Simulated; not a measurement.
# O6Cu4Ag4, PBE +U: a self-consistent calculation at fixed positions

Program: an electronic-structure code (development build), plane waves with its own PAW datasets. The cell matches entry 1509784 of the Crystallography Open Database, at 1.031 times its volume per atom.

## Input

Lengths are in Å, energies in eV and positions fractional. Keys for the starting density, mixing and convergence are left out.

```yaml
crystal:
  lattice:
    - [-2.97891323, 2.97891323, 5.41152232]
    - [2.97891323, -2.97891323, 5.41152232]
    - [2.97891323, 2.97891323, -5.41152232]
  atoms:
    - { symbol: O, position: [0.3869, 0.1369, 0.25] }
    - { symbol: O, position: [0.1369, 0.3869, 0.75] }
    - { symbol: O, position: [0.6131, 0.8631, 0.75] }
    - { symbol: O, position: [0.8631, 0.6131, 0.25] }
    - { symbol: O, position: [0.625, 0.375, 0.25] }
    - { symbol: O, position: [0.375, 0.625, 0.75] }
    - { symbol: Cu, position: [0.5, 0.5, 0.0] }
    - { symbol: Cu, position: [0.5, 0.0, 0.0] }
    - { symbol: Cu, position: [0.0, 0.5, 0.5] }
    - { symbol: Cu, position: [0.5, 0.5, 0.5] }
    - { symbol: Ag, position: [0.0, 0.0, 0.0] }
    - { symbol: Ag, position: [0.0, 0.5, 0.0] }
    - { symbol: Ag, position: [0.5, 0.0, 0.5] }
    - { symbol: Ag, position: [0.0, 0.0, 0.5] }
kpoints:
  mp_grid: { grid: [4, 4, 4], shift: [0.5, 0.5, 0.5] }
magnetization:
  spin_polarized: true
scf:
  occupations: { method: fermi_dirac }
hamiltonian:
  pseudopotentials: { kind: paw }
  xc: pbe
  hubbard:
    projectors: all-electron-ortho-atomic
    sites: [{ species: Cu, l: d, u_eff: 3.33 }]
basis:
  ecutwfc: 420
```

## Result

- Free energy: -60255.0586 eV per cell, -4303.9328 eV per atom (its zero depends on the PAW datasets)
- Energy extrapolated to zero smearing: -60255.0412 eV per cell
- Valence electrons: 188
- k-points at the start of the run: 32 (the crystal's symmetry wasn't imposed)
- Spin: collinear
- Total spin moment of the cell: about 0.0 μB

Electrons near each atom are the smooth valence density's integral over a sphere (radii in Å: O 0.95, Cu 1.40, Ag 1.40). The spheres may overlap, only waves up to 11 Å⁻¹ are summed, and the values aren't ionic charges. The spin moments are the program's own, from other spheres that don't overlap.

| Atom | Electrons | Spin moment, μB |
|---|---|---|
| O 1 | 5.64 | 0.00 |
| O 2 | 5.64 | 0.00 |
| O 3 | 5.64 | 0.00 |
| O 4 | 5.64 | 0.00 |
| O 5 | 5.60 | 0.00 |
| O 6 | 5.60 | 0.00 |
| Cu 7 | 18.90 | -0.53 |
| Cu 8 | 18.90 | 0.53 |
| Cu 9 | 18.90 | 0.53 |
| Cu 10 | 18.90 | -0.53 |
| Ag 11 | 18.06 | 0.00 |
| Ag 12 | 18.06 | 0.00 |
| Ag 13 | 18.06 | 0.00 |
| Ag 14 | 18.06 | 0.00 |

Long-wave Fourier components of the smooth valence density, as its integral over the cell times exp(-iG·r), in electrons:

| h k l | d, Å | Re | Im |
|---|---|---|---|
| 0 1 0 | 5.219 | -10.4 | 0.00 |
| 0 1 -1 | 5.219 | 10.4 | 0.00 |
| 1 0 0 | 5.219 | -10.4 | 0.00 |
| 1 0 -1 | 5.219 | -10.4 | 0.00 |
| 0 2 -1 | 3.324 | 9.07 | 0.00 |
| 1 1 0 | 3.324 | -9.08 | 0.00 |
| 1 1 -2 | 3.324 | 9.08 | 0.00 |
| 2 0 -1 | 3.324 | -9.07 | 0.00 |
| 1 2 -2 | 3.086 | -0.07 | 0.00 |
| 1 2 -1 | 3.086 | -0.07 | 0.00 |
| 2 1 -2 | 3.086 | -0.07 | 0.00 |
| 2 1 -1 | 3.086 | 0.07 | 0.00 |
| 1 -1 1 | 2.979 | -26.4 | 0.00 |
| 1 -1 -1 | 2.979 | 26.4 | 0.00 |

This state isn't known to be the ground state.
